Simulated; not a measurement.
# Sn12Pd4, PBE: a self-consistent calculation at fixed positions

Program: an electronic-structure code (development build), plane waves with its own PAW datasets. The cell is a slab in vacuum. It was generated, and needn't be a real material.

## Input

Lengths are in Å, energies in eV and positions fractional. Keys for the starting density, mixing and convergence are left out.

```yaml
crystal:
  lattice:
    - [6.369735, 0.0, 0.0]
    - [-3.120776, 8.50512, 0.0]
    - [0.0, 0.0, 22.43635904]
  atoms:
    - { symbol: Sn, position: [0.491977, 0.331899, 0.38342355] }
    - { symbol: Sn, position: [0.006407, 0.670482, 0.52428609] }
    - { symbol: Sn, position: [0.838773, 0.348738, 0.47633617] }
    - { symbol: Sn, position: [0.642371, 0.672717, 0.61883868] }
    - { symbol: Sn, position: [0.509178, 0.674523, 0.47724985] }
    - { symbol: Sn, position: [0.996287, 0.350233, 0.62115065] }
    - { symbol: Sn, position: [0.14092, 0.671511, 0.38420605] }
    - { symbol: Sn, position: [0.326547, 0.342685, 0.52035935] }
    - { symbol: Pd, position: [0.094868, 0.160797, 0.42841662] }
    - { symbol: Pd, position: [0.403781, 0.848891, 0.56452791] }
    - { symbol: Pd, position: [0.907427, 0.816018, 0.4305425] }
    - { symbol: Pd, position: [0.574981, 0.175284, 0.5762306] }
    - { symbol: Sn, position: [0.168275, 0.008142, 0.60808262] }
    - { symbol: Sn, position: [0.323943, 0.002947, 0.47753287] }
    - { symbol: Sn, position: [0.834542, 0.007576, 0.53415819] }
    - { symbol: Sn, position: [0.64694, 0.993519, 0.37884935] }
kpoints:
  mp_grid: { grid: [3, 2, 1], shift: [0.5, 0.0, 0.0] }
magnetization:
  spin_polarized: false
scf:
  occupations: { method: gaussian, width: 0.0417 }
  lower_state_search: "off"
hamiltonian:
  pseudopotentials: { kind: paw }
  xc: pbe
efield:
  axis: 3
  dipole_correction: true
basis:
  ecutwfc: 420
```

## Result

- Free energy: -100180.3320 eV per cell, -6261.2707 eV per atom (its zero depends on the PAW datasets)
- Energy extrapolated to zero smearing: -100180.3280 eV per cell
- Valence electrons: 240
- k-points at the start of the run: 4
- Spin: not polarised

Electrons near each atom are the smooth valence density's integral over a sphere (radii in Å: Sn 1.40, Pd 1.40). The spheres may overlap, only waves up to 11 Å⁻¹ are summed, and the values aren't ionic charges.

| Atom | Electrons |
|---|---|
| Sn 1 | 12.09 |
| Sn 2 | 12.29 |
| Sn 3 | 12.18 |
| Sn 4 | 12.04 |
| Sn 5 | 12.26 |
| Sn 6 | 12.04 |
| Sn 7 | 12.14 |
| Sn 8 | 12.23 |
| Pd 9 | 17.33 |
| Pd 10 | 17.53 |
| Pd 11 | 17.43 |
| Pd 12 | 17.35 |
| Sn 13 | 12.33 |
| Sn 14 | 12.37 |
| Sn 15 | 12.31 |
| Sn 16 | 12.09 |

Long-wave Fourier components of the smooth valence density, as its integral over the cell times exp(-iG·r), in electrons:

| h k l | d, Å | Re | Im |
|---|---|---|---|
| 0 0 1 | 22.436 | -208 | 0.44 |
| 0 0 2 | 11.218 | 128 | -1.26 |
| 0 1 0 | 8.505 | 32.3 | 1.48 |
| 0 1 1 | 7.953 | -27.2 | -1.99 |
| 0 1 -1 | 7.953 | -31.1 | -1.68 |
| 0 0 3 | 7.479 | -38.9 | 2.39 |
| 0 1 2 | 6.777 | 17.2 | 1.12 |
| 0 1 -2 | 6.777 | 23.1 | 4.26 |
| 1 0 0 | 5.980 | -0.57 | -3.84 |
| 1 -1 0 | 5.950 | -0.92 | -6.92 |
| 1 0 1 | 5.778 | -0.48 | -0.40 |
| 1 0 -1 | 5.778 | 0.59 | 9.02 |
| 1 -1 1 | 5.752 | -2.48 | 1.13 |
| 1 -1 -1 | 5.752 | 3.09 | 12.2 |

This state isn't known to be the ground state.
